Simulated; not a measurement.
# Bi2Ag2Eu2, PBE: a self-consistent calculation at fixed positions

Program: an electronic-structure code (development build), plane waves with its own PAW datasets. The cell is strained, with displaced atoms. It was generated, and needn't be a real material.

## Input

Lengths are in Å, energies in eV and positions fractional. Keys for the starting density, mixing and convergence are left out.

```yaml
crystal:
  lattice:
    - [4.904834, -0.016897, -0.00456]
    - [-2.467051, 4.277853, 0.004096]
    - [-0.007611, 0.003499, 8.187564]
  atoms:
    - { symbol: Bi, position: [0.317586, 0.756318, 0.269188] }
    - { symbol: Bi, position: [0.742767, 0.355017, 0.74247] }
    - { symbol: Ag, position: [0.264318, 0.656674, 0.707572] }
    - { symbol: Ag, position: [0.631427, 0.35186, 0.292628] }
    - { symbol: Eu, position: [0.977286, 0.994004, 0.967004] }
    - { symbol: Eu, position: [0.979368, 0.035231, 0.456684] }
kpoints:
  mp_grid: { grid: [4, 4, 3], shift: [0.5, 0.0, 0.0] }
magnetization:
  spin_polarized: false
scf:
  occupations: { method: fermi_dirac }
  lower_state_search: "off"
hamiltonian:
  pseudopotentials: { kind: paw }
  xc: pbe
basis:
  ecutwfc: 420
```

## Result

- Free energy: -57494.3596 eV per cell, -9582.3933 eV per atom (its zero depends on the PAW datasets)
- Energy extrapolated to zero smearing: -57493.4477 eV per cell
- Valence electrons: 102
- k-points at the start of the run: 24
- Spin: not polarised

Electrons near each atom are the smooth valence density's integral over a sphere (radii in Å: Bi 1.40, Ag 1.40, Eu 1.40). The spheres may overlap, only waves up to 11 Å⁻¹ are summed, and the values aren't ionic charges.

| Atom | Electrons |
|---|---|
| Bi 1 | 13.04 |
| Bi 2 | 13.21 |
| Ag 3 | 18.35 |
| Ag 4 | 18.17 |
| Eu 5 | 14.70 |
| Eu 6 | 14.78 |

Long-wave Fourier components of the smooth valence density, as its integral over the cell times exp(-iG·r), in electrons:

| h k l | d, Å | Re | Im |
|---|---|---|---|
| 0 0 1 | 8.188 | -11.5 | -0.89 |
| 0 1 0 | 4.269 | 0.57 | 0.45 |
| 1 -1 0 | 4.266 | -9.03 | -2.88 |
| 1 0 0 | 4.240 | 7.74 | 0.32 |
| 0 0 2 | 4.094 | -25.0 | 12.7 |
| 0 1 1 | 3.787 | -1.10 | -4.51 |
| 1 -1 -1 | 3.786 | 17.6 | 5.96 |
| 0 1 -1 | 3.784 | 11.2 | 8.44 |
| 1 -1 1 | 3.780 | -5.85 | -8.71 |
| 1 0 -1 | 3.767 | -2.01 | -9.35 |
| 1 0 1 | 3.764 | 9.21 | 12.8 |
| 1 -1 -2 | 2.957 | 32.5 | -1.37 |
| 0 1 2 | 2.956 | 42.3 | 5.68 |
| 0 1 -2 | 2.954 | 24.5 | -12.1 |

This state isn't known to be the ground state.
